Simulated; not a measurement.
# Hg16I8O8, r2SCAN: a self-consistent calculation at fixed positions

Program: an electronic-structure code (development build), plane waves with its own PAW datasets. The cell is a slab in vacuum. It was generated, and needn't be a real material.

## Input

Lengths are in Å, energies in eV and positions fractional. Keys for the starting density, mixing and convergence are left out.

```yaml
crystal:
  lattice:
    - [6.464406, 0.0, 0.0]
    - [0.005105, 6.912055, 0.0]
    - [0.0, 0.0, 26.873382]
  atoms:
    - { symbol: Hg, position: [0.952908, 0.34484, 0.269961] }
    - { symbol: Hg, position: [0.222225, 0.815088, 0.594475] }
    - { symbol: Hg, position: [0.774327, 0.825194, 0.040651] }
    - { symbol: Hg, position: [0.012459, 0.322391, 0.364546] }
    - { symbol: Hg, position: [0.291512, 0.172274, 0.053944] }
    - { symbol: Hg, position: [0.532694, 0.643136, 0.363479] }
    - { symbol: Hg, position: [0.473411, 0.674965, 0.273239] }
    - { symbol: Hg, position: [0.697613, 0.128262, 0.591001] }
    - { symbol: Hg, position: [0.895781, 0.048636, 0.162357] }
    - { symbol: Hg, position: [0.092569, 0.591926, 0.476439] }
    - { symbol: Hg, position: [0.828949, 0.570351, 0.167671] }
    - { symbol: Hg, position: [0.04768, 0.111166, 0.487613] }
    - { symbol: Hg, position: [0.330796, 0.407588, 0.158708] }
    - { symbol: Hg, position: [0.578127, 0.870185, 0.486041] }
    - { symbol: Hg, position: [0.399191, 0.884304, 0.154547] }
    - { symbol: Hg, position: [0.647913, 0.410601, 0.469878] }
    - { symbol: I, position: [0.726407, 0.322115, 0.066514] }
    - { symbol: I, position: [0.968127, 0.801224, 0.390604] }
    - { symbol: I, position: [0.989112, 0.839096, 0.24164] }
    - { symbol: I, position: [0.265774, 0.329556, 0.56869] }
    - { symbol: I, position: [0.492068, 0.156319, 0.2533] }
    - { symbol: I, position: [0.7407, 0.656471, 0.564891] }
    - { symbol: I, position: [0.235447, 0.682581, 0.069312] }
    - { symbol: I, position: [0.444482, 0.164227, 0.39027] }
    - { symbol: O, position: [0.959145, 0.342836, 0.201928] }
    - { symbol: O, position: [0.228183, 0.830546, 0.523335] }
    - { symbol: O, position: [0.762388, 0.869384, 0.129281] }
    - { symbol: O, position: [0.996858, 0.352927, 0.448394] }
    - { symbol: O, position: [0.24075, 0.128102, 0.124964] }
    - { symbol: O, position: [0.468288, 0.652897, 0.453482] }
    - { symbol: O, position: [0.471009, 0.649401, 0.190024] }
    - { symbol: O, position: [0.714625, 0.132576, 0.502858] }
kpoints:
  mp_grid: { grid: [3, 3, 1], shift: [0.0, 0.5, 0.0] }
magnetization:
  spin_polarized: false
scf:
  occupations: { method: fermi_dirac }
  lower_state_search: "off"
hamiltonian:
  pseudopotentials: { kind: paw }
  xc: r2scan
basis:
  ecutwfc: 500
```

## Result

- Free energy: -285996.6606 eV per cell, -8937.3956 eV per atom (its zero depends on the PAW datasets)
- Energy extrapolated to zero smearing: -285996.4883 eV per cell
- Valence electrons: 504
- k-points at the start of the run: 5
- Spin: not polarised

Electrons near each atom are the smooth valence density's integral over a sphere (radii in Å: Hg 1.40, I 1.40, O 0.95). The spheres may overlap, only waves up to 11 Å⁻¹ are summed, and the values aren't ionic charges.

| Atom | Electrons |
|---|---|
| Hg 1 | 18.98 |
| Hg 2 | 18.65 |
| Hg 3 | 18.46 |
| Hg 4 | 18.57 |
| Hg 5 | 18.63 |
| Hg 6 | 18.55 |
| Hg 7 | 18.59 |
| Hg 8 | 18.46 |
| Hg 9 | 19.15 |
| Hg 10 | 18.77 |
| Hg 11 | 18.62 |
| Hg 12 | 18.64 |
| Hg 13 | 18.54 |
| Hg 14 | 18.96 |
| Hg 15 | 18.80 |
| Hg 16 | 18.64 |
| I 17 | 15.03 |
| I 18 | 15.10 |
| I 19 | 15.18 |
| I 20 | 15.07 |
| I 21 | 15.09 |
| I 22 | 15.12 |
| I 23 | 15.08 |
| I 24 | 15.09 |
| O 25 | 5.80 |
| O 26 | 5.63 |
| O 27 | 5.80 |
| O 28 | 5.77 |
| O 29 | 5.67 |
| O 30 | 5.71 |
| O 31 | 5.71 |
| O 32 | 5.65 |

Long-wave Fourier components of the smooth valence density, as its integral over the cell times exp(-iG·r), in electrons:

| h k l | d, Å | Re | Im |
|---|---|---|---|
| 0 0 1 | 26.873 | -99.8 | -214 |
| 0 0 2 | 13.437 | 74.9 | -91.5 |
| 0 0 3 | 8.958 | -90.5 | -18.6 |
| 0 1 0 | 6.912 | -4.16 | 10.7 |
| 0 0 4 | 6.718 | 1.99 | -25.5 |
| 0 1 1 | 6.694 | 15.6 | 19.1 |
| 0 1 -1 | 6.694 | 14.1 | -20.5 |
| 1 0 0 | 6.464 | -2.02 | 9.84 |
| 1 0 1 | 6.285 | 2.34 | -8.60 |
| 1 0 -1 | 6.285 | -9.26 | -3.98 |
| 0 1 2 | 6.146 | 22.1 | -28.9 |
| 0 1 -2 | 6.146 | 5.14 | 34.8 |
| 1 0 2 | 5.825 | -9.90 | 8.75 |
| 1 0 -2 | 5.825 | 7.47 | -2.86 |

This state isn't known to be the ground state.
